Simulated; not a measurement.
# TaCuH2, PBE: a self-consistent calculation at fixed positions

Program: an electronic-structure code (development build), plane waves with its own PAW datasets. The cell is a known structure type with other elements put in, at an estimated volume. It was generated, and needn't be a real material.

## Input

Lengths are in Å, energies in eV and positions fractional. Keys for the starting density, mixing and convergence are left out.

```yaml
crystal:
  lattice:
    - [3.040017, 0.0, 0.0]
    - [-1.520008, 2.632736, 0.0]
    - [0.0, -1.755154, 5.634762]
  atoms:
    - { symbol: Ta, position: [0.5, 0.0, 0.5] }
    - { symbol: Cu, position: [0.0, 0.0, 0.0] }
    - { symbol: H, position: [0.119, 0.238, 0.357] }
    - { symbol: H, position: [0.881, 0.762, 0.643] }
kpoints:
  mp_grid: { grid: [7, 7, 3], shift: [0.0, 0.0, 0.0] }
magnetization:
  spin_polarized: false
scf:
  occupations: { method: cold, width: 0.0158 }
  lower_state_search: "off"
hamiltonian:
  pseudopotentials: { kind: paw }
  xc: pbe
basis:
  ecutwfc: 420
```

## Result

- Free energy: -16588.3300 eV per cell, -4147.0825 eV per atom (its zero depends on the PAW datasets)
- Energy extrapolated to zero smearing: -16588.3299 eV per cell
- Valence electrons: 34
- k-points at the start of the run: 44
- Spin: not polarised

Electrons near each atom are the smooth valence density's integral over a sphere (radii in Å: Ta 1.40, Cu 1.40, H 0.66). The spheres may overlap, only waves up to 11 Å⁻¹ are summed, and the values aren't ionic charges.

| Atom | Electrons |
|---|---|
| Ta 1 | 11.25 |
| Cu 2 | 18.14 |
| H 3 | 0.75 |
| H 4 | 0.75 |

Long-wave Fourier components of the smooth valence density, as its integral over the cell times exp(-iG·r), in electrons:

| h k l | d, Å | Re | Im |
|---|---|---|---|
| 0 0 1 | 5.635 | 5.92 | 0.00 |
| 0 0 2 | 2.817 | 20.0 | 0.00 |
| 1 -1 0 | 2.601 | 9.02 | 0.00 |
| 0 1 -1 | 2.601 | 9.03 | 0.00 |
| 1 0 0 | 2.601 | 9.02 | 0.00 |
| 1 -1 1 | 2.514 | 18.4 | 0.00 |
| 0 1 0 | 2.514 | 18.4 | 0.00 |
| 1 0 -1 | 2.514 | 18.4 | 0.00 |
| 1 -1 -1 | 2.235 | 15.6 | 0.00 |
| 0 1 -2 | 2.235 | 15.6 | 0.00 |
| 1 0 1 | 2.235 | 15.6 | 0.00 |
| 0 1 1 | 2.077 | 7.27 | 0.00 |
| 1 0 -2 | 2.077 | 7.27 | 0.00 |
| 1 -1 2 | 2.077 | 7.27 | 0.00 |

This state isn't known to be the ground state.
